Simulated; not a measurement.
# Ga2SiMn3Dy3As, PBE: a self-consistent calculation at fixed positions

Program: an electronic-structure code (development build), plane waves with its own PAW datasets. The cell is a crystal's, with a point defect. It was generated, and needn't be a real material.

## Input

Lengths are in Å, energies in eV and positions fractional. Keys for the starting density, mixing and convergence are left out.

```yaml
crystal:
  lattice:
    - [7.239987, 0.043278, -0.144827]
    - [-3.582514, 6.280793, -0.080174]
    - [-0.088418, -0.107567, 4.503263]
  atoms:
    - { symbol: Ga, position: [0.33342, 0.667258, 0.964471] }
    - { symbol: Ga, position: [0.675807, 0.345087, 0.991837] }
    - { symbol: Si, position: [0.017164, 0.009492, 0.497391] }
    - { symbol: Mn, position: [0.23218, 0.97409, 0.000948] }
    - { symbol: Mn, position: [0.742016, 0.744708, 0.995717] }
    - { symbol: Mn, position: [0.992967, 0.254883, 0.962006] }
    - { symbol: Dy, position: [0.568207, 0.021125, 0.488095] }
    - { symbol: Dy, position: [0.414997, 0.426768, 0.491762] }
    - { symbol: Dy, position: [0.029854, 0.57798, 0.50818] }
    - { symbol: As, position: [0.752533, 0.795745, 0.475669] }
kpoints:
  mp_grid: { grid: [3, 3, 4], shift: [0.5, 0.5, 0.0] }
magnetization:
  spin_polarized: false
scf:
  occupations: { method: fermi_dirac }
  lower_state_search: "off"
hamiltonian:
  pseudopotentials: { kind: paw }
  xc: pbe
basis:
  ecutwfc: 420
```

## Result

- Free energy: -56554.6531 eV per cell, -5655.4653 eV per atom (its zero depends on the PAW datasets)
- Energy extrapolated to zero smearing: -56553.3652 eV per cell
- Valence electrons: 150
- k-points at the start of the run: 19
- Spin: not polarised

Electrons near each atom are the smooth valence density's integral over a sphere (radii in Å: Ga 1.40, Si 1.40, Mn 1.40, Dy 1.40, As 1.40). The spheres may overlap, only waves up to 11 Å⁻¹ are summed, and the values aren't ionic charges.

| Atom | Electrons |
|---|---|
| Ga 1 | 12.10 |
| Ga 2 | 12.01 |
| Si 3 | 4.50 |
| Mn 4 | 14.09 |
| Mn 5 | 14.63 |
| Mn 6 | 14.08 |
| Dy 7 | 17.96 |
| Dy 8 | 17.96 |
| Dy 9 | 17.90 |
| As 10 | 15.27 |

Long-wave Fourier components of the smooth valence density, as its integral over the cell times exp(-iG·r), in electrons:

| h k l | d, Å | Re | Im |
|---|---|---|---|
| 1 0 0 | 6.302 | -7.40 | 9.25 |
| 0 1 0 | 6.297 | -6.94 | 13.6 |
| 1 -1 0 | 6.245 | 0.22 | 4.77 |
| 0 0 1 | 4.497 | -3.01 | 3.15 |
| 1 0 -1 | 3.765 | 9.04 | -9.74 |
| 0 1 -1 | 3.745 | 4.78 | -3.57 |
| 1 -1 -1 | 3.667 | 4.12 | -1.00 |
| 1 1 0 | 3.648 | -12.9 | 6.58 |
| 1 -1 1 | 3.632 | -2.39 | -7.75 |
| 2 -1 0 | 3.618 | -10.1 | 13.3 |
| 1 -2 0 | 3.615 | -3.86 | -14.8 |
| 0 1 1 | 3.579 | 8.24 | -9.77 |
| 1 0 1 | 3.564 | 14.6 | -2.28 |
| 2 0 0 | 3.151 | -2.83 | -5.16 |

This state isn't known to be the ground state.
